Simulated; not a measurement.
# Sc2Cu4, PBE: a self-consistent calculation at fixed positions

Program: an electronic-structure code (development build), plane waves with its own PAW datasets. The cell is a known structure type with other elements put in, at an estimated volume. It was generated, and needn't be a real material.

## Input

Lengths are in Å, energies in eV and positions fractional. Keys for the starting density, mixing and convergence are left out.

```yaml
crystal:
  lattice:
    - [3.798049, 0.0, 0.0]
    - [0.0, 3.798049, 0.0]
    - [0.0, 0.0, 5.957763]
  atoms:
    - { symbol: Sc, position: [0.0, 0.5, 0.709] }
    - { symbol: Sc, position: [0.5, 0.0, 0.291] }
    - { symbol: Cu, position: [0.0, 0.0, 0.0] }
    - { symbol: Cu, position: [0.5, 0.5, 0.0] }
    - { symbol: Cu, position: [0.0, 0.5, 0.303] }
    - { symbol: Cu, position: [0.5, 0.0, 0.697] }
kpoints:
  mp_grid: { grid: [5, 5, 3], shift: [0.5, 0.5, 0.0] }
magnetization:
  spin_polarized: false
scf:
  occupations: { method: fermi_dirac }
  lower_state_search: "off"
hamiltonian:
  pseudopotentials: { kind: paw }
  xc: pbe
basis:
  ecutwfc: 420
```

## Result

- Free energy: -30771.9250 eV per cell, -5128.6542 eV per atom (its zero depends on the PAW datasets)
- Energy extrapolated to zero smearing: -30771.8676 eV per cell
- Valence electrons: 98
- k-points at the start of the run: 12
- Spin: not polarised

Electrons near each atom are the smooth valence density's integral over a sphere (radii in Å: Sc 1.40, Cu 1.40). The spheres may overlap, only waves up to 11 Å⁻¹ are summed, and the values aren't ionic charges.

| Atom | Electrons |
|---|---|
| Sc 1 | 9.90 |
| Sc 2 | 9.90 |
| Cu 3 | 18.95 |
| Cu 4 | 18.95 |
| Cu 5 | 18.81 |
| Cu 6 | 18.81 |

Long-wave Fourier components of the smooth valence density, as its integral over the cell times exp(-iG·r), in electrons:

| h k l | d, Å | Re | Im |
|---|---|---|---|
| 0 0 1 | 5.958 | 18.9 | 0.00 |
| 0 1 1 | 3.203 | 0.00 | 15.4 |
| 0 1 -1 | 3.203 | 0.00 | -15.4 |
| 1 0 1 | 3.203 | 0.00 | -15.4 |
| 1 0 -1 | 3.203 | 0.00 | 15.4 |
| 0 0 2 | 2.979 | -4.65 | 0.00 |
| 1 1 0 | 2.686 | -11.3 | 0.00 |
| 1 -1 0 | 2.686 | -11.3 | 0.00 |
| 1 1 1 | 2.448 | 37.3 | 0.00 |
| 1 1 -1 | 2.448 | 37.3 | 0.00 |
| 1 -1 1 | 2.448 | 37.3 | 0.00 |
| 1 -1 -1 | 2.448 | 37.3 | 0.00 |
| 0 1 2 | 2.344 | 0.00 | -10.8 |
| 0 1 -2 | 2.344 | 0.00 | 10.8 |

This state isn't known to be the ground state.
